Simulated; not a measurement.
# B2Y5Ir6, r2SCAN: a self-consistent calculation at fixed positions

Program: an electronic-structure code (development build), plane waves with its own PAW datasets. The cell is a known structure type with other elements put in, at an estimated volume. It was generated, and needn't be a real material.

## Input

Lengths are in Å, energies in eV and positions fractional. Keys for the starting density, mixing and convergence are left out.

```yaml
crystal:
  lattice:
    - [3.31138678, 5.73548536, 0.0]
    - [-3.31138678, 5.73548536, 0.0]
    - [0.0, 0.0, 5.63684205]
  atoms:
    - { symbol: B, position: [0.0, 0.0, 0.5] }
    - { symbol: "Y", position: [0.0, 0.5982, 0.0] }
    - { symbol: "Y", position: [0.5982, 0.4018, 0.0] }
    - { symbol: "Y", position: [0.4018, 0.0, 0.0] }
    - { symbol: B, position: [0.0, 0.0, 0.0] }
    - { symbol: "Y", position: [0.3333, 0.3334, 0.5] }
    - { symbol: "Y", position: [0.6667, 0.6666, 0.5] }
    - { symbol: Ir, position: [0.2551, 0.7449, 0.2542] }
    - { symbol: Ir, position: [0.7449, 0.0, 0.7458] }
    - { symbol: Ir, position: [0.0, 0.2551, 0.2542] }
    - { symbol: Ir, position: [0.2551, 0.7449, 0.7458] }
    - { symbol: Ir, position: [0.7449, 0.0, 0.2542] }
    - { symbol: Ir, position: [0.0, 0.2551, 0.7458] }
kpoints:
  mp_grid: { grid: [3, 3, 3], shift: [0.0, 0.0, 0.5] }
magnetization:
  spin_polarized: false
scf:
  occupations: { method: fermi_dirac }
  lower_state_search: "off"
hamiltonian:
  pseudopotentials: { kind: paw }
  xc: r2scan
basis:
  ecutwfc: 500
```

## Result

- Free energy: -91311.7964 eV per cell, -7023.9843 eV per atom (its zero depends on the PAW datasets)
- Energy extrapolated to zero smearing: -91311.6897 eV per cell
- Valence electrons: 163
- k-points at the start of the run: 8
- Spin: not polarised

Electrons near each atom are the smooth valence density's integral over a sphere (radii in Å: B 1.15, Y 1.40, Ir 1.40). The spheres may overlap, only waves up to 11 Å⁻¹ are summed, and the values aren't ionic charges.

| Atom | Electrons |
|---|---|
| B 1 | 3.24 |
| Y 2 | 9.37 |
| Y 3 | 9.37 |
| Y 4 | 9.37 |
| B 5 | 3.30 |
| Y 6 | 9.09 |
| Y 7 | 9.09 |
| Ir 8 | 16.42 |
| Ir 9 | 16.42 |
| Ir 10 | 16.42 |
| Ir 11 | 16.42 |
| Ir 12 | 16.42 |
| Ir 13 | 16.42 |

Long-wave Fourier components of the smooth valence density, as its integral over the cell times exp(-iG·r), in electrons:

| h k l | d, Å | Re | Im |
|---|---|---|---|
| 0 1 0 | 5.736 | 17.9 | 0.00 |
| 1 0 0 | 5.736 | 17.9 | 0.00 |
| 1 1 0 | 5.736 | 17.9 | 0.00 |
| 0 0 1 | 5.637 | 6.42 | 0.00 |
| 0 1 1 | 4.020 | 2.03 | 0.00 |
| 0 1 -1 | 4.020 | 2.03 | 0.00 |
| 1 0 1 | 4.020 | 2.03 | 0.00 |
| 1 0 -1 | 4.020 | 2.03 | 0.00 |
| 1 1 1 | 4.020 | 2.03 | 0.00 |
| 1 1 -1 | 4.020 | 2.03 | 0.00 |
| 1 2 0 | 3.311 | -16.4 | 33.1 |
| 1 -1 0 | 3.311 | -16.4 | 33.1 |
| 2 1 0 | 3.311 | -16.4 | -33.1 |
| 0 2 0 | 2.868 | -13.2 | 0.00 |

This state isn't known to be the ground state.
